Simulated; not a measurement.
# Ru2AlNb, PBE: a self-consistent calculation at fixed positions

Program: an electronic-structure code (development build), plane waves with its own PAW datasets. The cell is strained, with displaced atoms. It was generated, and needn't be a real material.

## Input

Lengths are in Å, energies in eV and positions fractional. Keys for the starting density, mixing and convergence are left out.

```yaml
crystal:
  lattice:
    - [-0.007339, 3.068642, 3.067523]
    - [3.042425, 0.018558, 3.041626]
    - [3.055163, 3.055484, 0.005819]
  atoms:
    - { symbol: Ru, position: [0.28174, 0.217766, 0.241806] }
    - { symbol: Ru, position: [0.754497, 0.763645, 0.765084] }
    - { symbol: Al, position: [0.014217, 0.991271, 0.985767] }
    - { symbol: Nb, position: [0.513284, 0.480886, 0.511288] }
kpoints:
  mp_grid: { grid: [5, 5, 5], shift: [0.0, 0.5, 0.0] }
magnetization:
  spin_polarized: false
scf:
  occupations: { method: fermi_dirac }
  lower_state_search: "off"
hamiltonian:
  pseudopotentials: { kind: paw }
  xc: pbe
basis:
  ecutwfc: 420
```

## Result

- Free energy: -16849.3559 eV per cell, -4212.3390 eV per atom (its zero depends on the PAW datasets)
- Energy extrapolated to zero smearing: -16849.3457 eV per cell
- Valence electrons: 48
- k-points at the start of the run: 63
- Spin: not polarised

Electrons near each atom are the smooth valence density's integral over a sphere (radii in Å: Ru 1.40, Al 1.40, Nb 1.40). The spheres may overlap, only waves up to 11 Å⁻¹ are summed, and the values aren't ionic charges.

| Atom | Electrons |
|---|---|
| Ru 1 | 15.48 |
| Ru 2 | 15.49 |
| Al 3 | 2.62 |
| Nb 4 | 11.68 |

Long-wave Fourier components of the smooth valence density, as the integral over the cell of the density times exp(-iG·r), in electrons:

| h k l | d, Å | Re | Im |
|---|---|---|---|
| 1 0 0 | 3.542 | -8.91 | 0.80 |
| 1 1 1 | 3.531 | -9.94 | 0.56 |
| 0 0 1 | 3.522 | -5.37 | 0.62 |
| 0 1 0 | 3.502 | -3.76 | -0.72 |
| 1 0 1 | 3.053 | -12.1 | 1.61 |
| 0 1 1 | 3.052 | -11.7 | -0.27 |
| 1 1 0 | 3.051 | -12.1 | 1.34 |
| 2 1 1 | 2.170 | 17.1 | -2.99 |
| 1 0 -1 | 2.165 | 17.0 | -1.23 |
| 1 1 2 | 2.160 | 16.8 | -1.71 |
| 1 -1 0 | 2.156 | 16.5 | -3.00 |
| 1 2 1 | 2.151 | 16.5 | 0.12 |
| 0 1 -1 | 2.147 | 16.8 | 1.81 |
| 2 1 0 | 1.849 | -3.05 | 0.12 |

This state isn't known to be the ground state.
